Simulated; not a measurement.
# Sb2Te4Sn, r2SCAN: a self-consistent calculation at fixed positions

Program: an electronic-structure code (development build), plane waves with its own PAW datasets. The cell is a known structure type with other elements put in, at an estimated volume, with no exact symmetry. It was generated, and needn't be a real material.

## Input

Lengths are in Å, energies in eV and positions fractional. Keys for the starting density, mixing and convergence are left out.

```yaml
crystal:
  lattice:
    - [4.25425274, 0.14467993, 0.03949419]
    - [-2.00182963, 3.77511729, -0.04466158]
    - [-1.95799046, 1.11736377, 14.06716556]
  atoms:
    - { symbol: Sb, position: [0.465773, 0.662261, 0.290645] }
    - { symbol: Sb, position: [0.581051, 0.417924, 0.70588] }
    - { symbol: Te, position: [0.131411, 0.839534, 0.448832] }
    - { symbol: Te, position: [0.789499, 0.124327, 0.562249] }
    - { symbol: Sn, position: [0.02681, 0.013217, 0.00074] }
    - { symbol: Te, position: [0.264513, 0.667089, 0.852167] }
    - { symbol: Te, position: [0.742207, 0.283727, 0.140437] }
kpoints:
  mp_grid: { grid: [5, 5, 2], shift: [0.5, 0.5, 0.5] }
magnetization:
  spin_polarized: false
scf:
  occupations: { method: cold, width: 0.034 }
  lower_state_search: "off"
hamiltonian:
  pseudopotentials: { kind: paw }
  xc: r2scan
basis:
  ecutwfc: 500
```

## Result

- Free energy: -47015.3690 eV per cell, -6716.4813 eV per atom (its zero depends on the PAW datasets)
- Energy extrapolated to zero smearing: -47015.3690 eV per cell
- Valence electrons: 108
- k-points at the start of the run: 25
- Spin: not polarised

Electrons near each atom are the smooth valence density's integral over a sphere (radii in Å: Sb 1.40, Te 1.40, Sn 1.40). The spheres may overlap, only waves up to 11 Å⁻¹ are summed, and the values aren't ionic charges.

| Atom | Electrons |
|---|---|
| Sb 1 | 12.83 |
| Sb 2 | 12.87 |
| Te 3 | 14.03 |
| Te 4 | 14.07 |
| Sn 5 | 12.01 |
| Te 6 | 14.03 |
| Te 7 | 14.03 |

Long-wave Fourier components of the smooth valence density, as the integral over the cell of the density times exp(-iG·r), in electrons:

| h k l | d, Å | Re | Im |
|---|---|---|---|
| 0 0 1 | 14.092 | -4.01 | 1.31 |
| 0 0 2 | 7.046 | 4.13 | -2.39 |
| 0 0 3 | 4.697 | -7.25 | 0.04 |
| 0 1 0 | 3.830 | 1.01 | 3.28 |
| 1 0 0 | 3.814 | -1.03 | 3.86 |
| 0 1 1 | 3.770 | -1.05 | -9.34 |
| 1 0 -1 | 3.758 | 0.09 | -3.49 |
| 0 1 -1 | 3.626 | -7.39 | 0.50 |
| 1 0 1 | 3.609 | 7.40 | -4.75 |
| 1 -1 -1 | 3.596 | -0.74 | 0.83 |
| 1 -1 0 | 3.578 | -9.60 | 2.38 |
| 0 0 4 | 3.523 | 2.84 | -1.91 |
| 0 1 2 | 3.479 | -3.61 | -5.52 |
| 1 0 -2 | 3.473 | -3.24 | -3.57 |

This state isn't known to be the ground state.
